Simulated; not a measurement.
# TbP2Mn2, PBE: a self-consistent calculation at fixed positions

Program: an electronic-structure code (development build), plane waves with its own PAW datasets. The cell is a known structure type with other elements put in, at an estimated volume. It was generated, and needn't be a real material.

## Input

Lengths are in Å, energies in eV and positions fractional. Keys for the starting density, mixing and convergence are left out.

```yaml
crystal:
  lattice:
    - [2.036486, 3.527294, 0.0]
    - [-2.036486, 3.527294, 0.0]
    - [0.0, 0.0, 6.915107]
  atoms:
    - { symbol: Tb, position: [0.0, 0.0, 0.0] }
    - { symbol: P, position: [0.3333, 0.3334, 0.26] }
    - { symbol: P, position: [0.6667, 0.6666, 0.74] }
    - { symbol: Mn, position: [0.3333, 0.3334, 0.62] }
    - { symbol: Mn, position: [0.6667, 0.6666, 0.38] }
kpoints:
  mp_grid: { grid: [5, 5, 3], shift: [0.0, 0.0, 0.0] }
magnetization:
  spin_polarized: false
scf:
  occupations: { method: methfessel_paxton, width: 0.2687 }
  lower_state_search: "off"
hamiltonian:
  pseudopotentials: { kind: paw }
  xc: pbe
basis:
  ecutwfc: 420
```

## Result

- Free energy: -19249.3586 eV per cell, -3849.8717 eV per atom (its zero depends on the PAW datasets)
- Energy extrapolated to zero smearing: -19249.2672 eV per cell
- Valence electrons: 59
- k-points at the start of the run: 24
- Spin: not polarised

Electrons near each atom are the smooth valence density's integral over a sphere (radii in Å: Tb 1.40, P 1.39, Mn 1.40). The spheres may overlap, only waves up to 11 Å⁻¹ are summed, and the values aren't ionic charges.

| Atom | Electrons |
|---|---|
| Tb 1 | 16.81 |
| P 2 | 4.59 |
| P 3 | 4.59 |
| Mn 4 | 14.33 |
| Mn 5 | 14.33 |

Long-wave Fourier components of the smooth valence density, as its integral over the cell times exp(-iG·r), in electrons:

| h k l | d, Å | Re | Im |
|---|---|---|---|
| 0 0 1 | 6.915 | -3.80 | 0.00 |
| 0 1 0 | 3.527 | -0.77 | 0.00 |
| 1 0 0 | 3.527 | -0.75 | 0.00 |
| 1 1 0 | 3.527 | -0.75 | 0.00 |
| 0 0 2 | 3.458 | 9.61 | 0.00 |
| 0 1 1 | 3.142 | 29.2 | 0.00 |
| 0 1 -1 | 3.142 | 10.6 | 0.00 |
| 1 0 1 | 3.142 | 29.2 | 0.00 |
| 1 0 -1 | 3.142 | 10.6 | 0.00 |
| 1 1 1 | 3.142 | 10.6 | 0.00 |
| 1 1 -1 | 3.142 | 29.2 | 0.00 |
| 0 1 2 | 2.469 | -5.06 | 0.00 |
| 0 1 -2 | 2.469 | 25.7 | 0.00 |
| 1 0 2 | 2.469 | -5.07 | 0.00 |

This state isn't known to be the ground state.
